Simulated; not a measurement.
# Tl4Pd2Sr, a composed functional: a self-consistent calculation at fixed positions

Program: an electronic-structure code (development build), plane waves with its own PAW datasets. The cell is a crystal's, with a point defect. It was generated, and needn't be a real material.

## Input

Lengths are in Å, energies in eV and positions fractional. Keys for the starting density, mixing and convergence are left out.

```yaml
crystal:
  lattice:
    - [4.536273, -0.016942, 0.025985]
    - [2.288877, -5.36591, -0.002679]
    - [-0.047092, -0.0232, -8.116334]
  atoms:
    - { symbol: Tl, position: [0.138412, 0.699487, 0.492139] }
    - { symbol: Tl, position: [0.933018, 0.270146, 0.988295] }
    - { symbol: Tl, position: [0.817898, 0.270732, 0.528306] }
    - { symbol: Tl, position: [0.126294, 0.682068, 0.07411] }
    - { symbol: Pd, position: [0.405417, 0.358638, 0.802932] }
    - { symbol: Pd, position: [0.771798, 0.510913, 0.265135] }
    - { symbol: Sr, position: [0.479438, 0.068156, 0.294613] }
kpoints:
  mp_grid: { grid: [4, 4, 3], shift: [0.5, 0.5, 0.5] }
magnetization:
  spin_polarized: false
scf:
  occupations: { method: fermi_dirac }
  lower_state_search: "off"
hamiltonian:
  pseudopotentials: { kind: paw }
  xc:
    exchange: { pbe: { weight: 1.0, kappa: 0.715, mu: 0.1172 } }
    correlation: pbe
basis:
  ecutwfc: 420
```

## Result

- Free energy: -62333.8059 eV per cell, -8904.8294 eV per atom (its zero depends on the PAW datasets)
- Energy extrapolated to zero smearing: -62333.7491 eV per cell
- Valence electrons: 98
- k-points at the start of the run: 24
- Spin: not polarised

Electrons near each atom are the smooth valence density's integral over a sphere (radii in Å: Tl 1.40, Pd 1.40, Sr 1.40). The spheres may overlap, only waves up to 11 Å⁻¹ are summed, and the values aren't ionic charges.

| Atom | Electrons |
|---|---|
| Tl 1 | 11.27 |
| Tl 2 | 11.39 |
| Tl 3 | 11.42 |
| Tl 4 | 11.32 |
| Pd 5 | 17.14 |
| Pd 6 | 17.45 |
| Sr 7 | 8.09 |

Long-wave Fourier components of the smooth valence density, as its integral over the cell times exp(-iG·r), in electrons:

| h k l | d, Å | Re | Im |
|---|---|---|---|
| 0 0 1 | 8.116 | 0.45 | -12.1 |
| 0 1 0 | 5.357 | -28.9 | -15.4 |
| 0 1 1 | 4.483 | 12.0 | -2.81 |
| 0 1 -1 | 4.459 | -19.6 | -6.12 |
| 1 1 0 | 4.189 | 10.8 | 4.81 |
| 1 0 0 | 4.166 | 8.25 | 3.92 |
| 0 0 2 | 4.058 | 1.26 | 6.61 |
| 1 1 -1 | 3.735 | 14.8 | -7.65 |
| 1 0 -1 | 3.725 | -13.3 | 2.15 |
| 1 1 1 | 3.709 | -23.0 | 10.3 |
| 1 0 1 | 3.687 | 16.8 | -15.3 |
| 0 1 2 | 3.244 | 18.5 | 2.98 |
| 0 1 -2 | 3.226 | -1.74 | 7.52 |
| 1 1 -2 | 2.927 | 18.8 | 6.06 |

This state isn't known to be the ground state.
